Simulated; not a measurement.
# C2H6, PBE: a self-consistent calculation at fixed positions

Program: an electronic-structure code (development build), plane waves with its own PAW datasets. The system is an isolated atom, molecule or cluster in a periodic box.

## Input

Lengths are in Å, energies in eV and positions fractional. Keys for the starting density, mixing and convergence are left out.

```yaml
crystal:
  lattice:
    - [13.43081, 0.0, 0.0]
    - [0.0, 12.75687, 0.0]
    - [0.0, 0.0, 12.764706]
  atoms:
    - { symbol: C, position: [0.445239932, 0.485063556, 0.503948554] }
    - { symbol: C, position: [0.556272372, 0.50158188, 0.486334859] }
    - { symbol: H, position: [0.433900469, 0.436829899, 0.568029073] }
    - { symbol: H, position: [0.411127061, 0.454825363, 0.431970927] }
    - { symbol: H, position: [0.410547232, 0.562670505, 0.521478458] }
    - { symbol: H, position: [0.567356093, 0.567763727, 0.43600315] }
    - { symbol: H, position: [0.585967179, 0.432236273, 0.44826319] }
    - { symbol: H, position: [0.589452768, 0.516525776, 0.557784671] }
kpoints:
  mp_grid: { grid: [1, 1, 1], shift: [0.0, 0.0, 0.0] }
magnetization:
  spin_polarized: false
scf:
  occupations: { method: fermi_dirac }
  lower_state_search: "off"
hamiltonian:
  pseudopotentials: { kind: paw }
  xc: pbe
basis:
  ecutwfc: 420
```

## Result

- Free energy: -598.6281 eV per cell, -74.8285 eV per atom (its zero depends on the PAW datasets)
- Energy extrapolated to zero smearing: -598.6281 eV per cell
- Valence electrons: 14
- k-points at the start of the run: 1
- Spin: not polarised

Electrons near each atom are the smooth valence density's integral over a sphere (radii in Å: C 1.06, H 0.66). The spheres may overlap, only waves up to 11 Å⁻¹ are summed, and the values aren't ionic charges.

| Atom | Electrons |
|---|---|
| C 1 | 4.66 |
| C 2 | 4.73 |
| H 3 | 0.95 |
| H 4 | 0.87 |
| H 5 | 0.85 |
| H 6 | 0.90 |
| H 7 | 0.89 |
| H 8 | 0.96 |

Long-wave Fourier components of the smooth valence density, as its integral over the cell times exp(-iG·r), in electrons:

| h k l | d, Å | Re | Im |
|---|---|---|---|
| 1 0 0 | 13.431 | -12.4 | 0.02 |
| 0 0 1 | 12.765 | -13.2 | -0.46 |
| 0 1 0 | 12.757 | -13.3 | -0.50 |
| 1 0 1 | 9.252 | 12.1 | 0.38 |
| 1 0 -1 | 9.252 | 11.5 | -0.41 |
| 1 1 0 | 9.249 | 11.5 | 0.41 |
| 1 -1 0 | 9.249 | 12.0 | -0.48 |
| 0 1 1 | 9.023 | 12.5 | 0.87 |
| 0 1 -1 | 9.023 | 12.5 | 0.04 |
| 1 1 1 | 7.490 | -11.2 | -0.74 |
| 1 1 -1 | 7.490 | -10.7 | -0.02 |
| 1 -1 1 | 7.490 | -11.6 | 0.07 |
| 1 -1 -1 | 7.490 | -11.1 | 0.80 |
| 2 0 0 | 6.715 | 8.33 | -0.05 |

This state isn't known to be the ground state.
